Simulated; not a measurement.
# TiCoSn, r2SCAN0: a self-consistent calculation at fixed positions

Program: an electronic-structure code (development build), plane waves with its own PAW datasets. The cell matches entry 1540334 of the Crystallography Open Database, at 0.965 times its volume per atom.

## Input

Lengths are in Å, energies in eV and positions fractional. Keys for the starting density, mixing and convergence are left out.

```yaml
crystal:
  lattice:
    - [0.0, 2.96866, 2.96866]
    - [2.96866, 0.0, 2.96866]
    - [2.96866, 2.96866, 0.0]
  atoms:
    - { symbol: Ti, position: [0.25, 0.25, 0.25] }
    - { symbol: Co, position: [0.0, 0.0, 0.0] }
    - { symbol: Sn, position: [0.5, 0.5, 0.5] }
kpoints:
  mp_grid: { grid: [3, 3, 3], shift: [0, 0, 0] }
magnetization:
  spin_polarized: false
scf:
  occupations: { method: fermi_dirac }
hamiltonian:
  pseudopotentials: { kind: paw }
  xc: r2scan0
basis:
  ecutwfc: 500
```

## Result

The hybrid ran on the mesh above. Its free energy and density were then corrected to a 5×5×5 mesh, by adding the change that an r2SCAN run showed between the two meshes.

- Free energy: -13667.8413 eV per cell, -4555.9471 eV per atom (its zero depends on the PAW datasets)
- Valence electrons: 43
- k-points at the start of the run: 4
- Spin: not polarised

Electrons near each atom are the smooth valence density's integral over a sphere (radii in Å: Ti 1.40, Co 1.39, Sn 1.40). The spheres may overlap, only waves up to 11 Å⁻¹ are summed, and the values aren't ionic charges.

| Atom | Electrons |
|---|---|
| Ti 1 | 11.22 |
| Co 2 | 16.75 |
| Sn 3 | 12.61 |

Long-wave Fourier components of the smooth valence density, as its integral over the cell times exp(-iG·r), in electrons:

| h k l | d, Å | Re | Im |
|---|---|---|---|
| 0 0 1 | 3.428 | 4.37 | -7.95 |
| 0 1 0 | 3.428 | 4.37 | -7.95 |
| 1 0 0 | 3.428 | 4.37 | -7.95 |
| 1 1 1 | 3.428 | 4.37 | 7.95 |
| 0 1 1 | 2.969 | 13.5 | 0.00 |
| 1 0 1 | 2.969 | 13.5 | 0.00 |
| 1 1 0 | 2.969 | 13.5 | 0.00 |
| 0 1 -1 | 2.099 | 20.6 | 0.00 |
| 1 0 -1 | 2.099 | 20.6 | 0.00 |
| 1 1 2 | 2.099 | 20.6 | 0.00 |
| 1 2 1 | 2.099 | 20.6 | 0.00 |
| 1 -1 0 | 2.099 | 20.6 | 0.00 |
| 2 1 1 | 2.099 | 20.6 | 0.00 |
| 0 1 2 | 1.790 | 4.20 | 4.04 |

This state isn't known to be the ground state.
